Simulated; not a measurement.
# Na2Sn2P2Ga2Ni4Hf2, a composed functional: a self-consistent calculation at fixed positions

Program: an electronic-structure code (development build), plane waves with its own PAW datasets. The cell is a stack of two films. It was generated, and needn't be a real material.

## Input

Lengths are in Å, energies in eV and positions fractional. Keys for the starting density, mixing and convergence are left out.

```yaml
crystal:
  lattice:
    - [4.045516, 0.084718, -0.056918]
    - [2.096126, 3.413653, 0.003345]
    - [-0.268055, 0.172951, 19.375516]
  atoms:
    - { symbol: Na, position: [0.806334, 0.817437, 0.330066] }
    - { symbol: Na, position: [0.478928, 0.520324, 0.059625] }
    - { symbol: Sn, position: [0.144913, 0.172186, 0.481043] }
    - { symbol: Sn, position: [0.136888, 0.195675, 0.212004] }
    - { symbol: P, position: [0.821489, 0.826478, 0.159148] }
    - { symbol: P, position: [0.488711, 0.517197, 0.435911] }
    - { symbol: Ga, position: [0.129581, 0.442454, 0.637373] }
    - { symbol: Ga, position: [0.395261, 0.809354, 0.846762] }
    - { symbol: Ni, position: [0.391454, 0.846748, 0.695728] }
    - { symbol: Ni, position: [0.725178, 0.132688, 0.893713] }
    - { symbol: Ni, position: [0.720118, 0.152247, 0.59116] }
    - { symbol: Ni, position: [0.127445, 0.424415, 0.78883] }
    - { symbol: Hf, position: [0.763807, 0.116819, 0.750145] }
    - { symbol: Hf, position: [0.077738, 0.500777, 0.945097] }
kpoints:
  mp_grid: { grid: [5, 5, 1], shift: [0.5, 0.0, 0.0] }
magnetization:
  spin_polarized: false
scf:
  occupations: { method: fermi_dirac, width: 0.0662 }
  lower_state_search: "off"
hamiltonian:
  pseudopotentials: { kind: paw }
  xc: { exchange: { slater: 0.42, pbe: 0.58 }, correlation: pbesol }
basis:
  ecutwfc: 420
```

## Result

- Free energy: -78223.1345 eV per cell, -5587.3668 eV per atom (its zero depends on the PAW datasets)
- Energy extrapolated to zero smearing: -78223.0799 eV per cell
- Valence electrons: 206
- k-points at the start of the run: 13
- Spin: not polarised

Electrons near each atom are the smooth valence density's integral over a sphere (radii in Å: Na 1.40, Sn 1.40, P 1.39, Ga 1.40, Ni 1.38, Hf 1.40). The spheres may overlap, only waves up to 11 Å⁻¹ are summed, and the values aren't ionic charges.

| Atom | Electrons |
|---|---|
| Na 1 | 8.27 |
| Na 2 | 8.37 |
| Sn 3 | 12.45 |
| Sn 4 | 12.44 |
| P 5 | 4.61 |
| P 6 | 4.68 |
| Ga 7 | 12.28 |
| Ga 8 | 12.46 |
| Ni 9 | 17.92 |
| Ni 10 | 18.16 |
| Ni 11 | 17.50 |
| Ni 12 | 18.17 |
| Hf 13 | 24.42 |
| Hf 14 | 24.06 |

Long-wave Fourier components of the smooth valence density, as its integral over the cell times exp(-iG·r), in electrons:

| h k l | d, Å | Re | Im |
|---|---|---|---|
| 0 0 1 | 19.367 | 12.3 | 77.6 |
| 0 0 2 | 9.684 | -25.6 | 11.1 |
| 0 0 3 | 6.456 | -3.97 | 10.3 |
| 0 0 4 | 4.842 | 5.38 | 20.3 |
| 0 0 5 | 3.873 | -2.69 | 14.6 |
| 1 1 0 | 3.534 | -7.65 | 19.3 |
| 1 1 -1 | 3.485 | 13.2 | 2.10 |
| 1 1 1 | 3.467 | -22.6 | 21.1 |
| 1 0 0 | 3.402 | 16.6 | -0.53 |
| 1 0 -1 | 3.370 | 8.17 | -0.79 |
| 0 1 0 | 3.369 | 5.26 | -30.8 |
| 1 1 -2 | 3.335 | 11.3 | 17.7 |
| 1 0 1 | 3.331 | 0.67 | -7.90 |
| 0 1 1 | 3.330 | -8.88 | 13.8 |

This state isn't known to be the ground state.
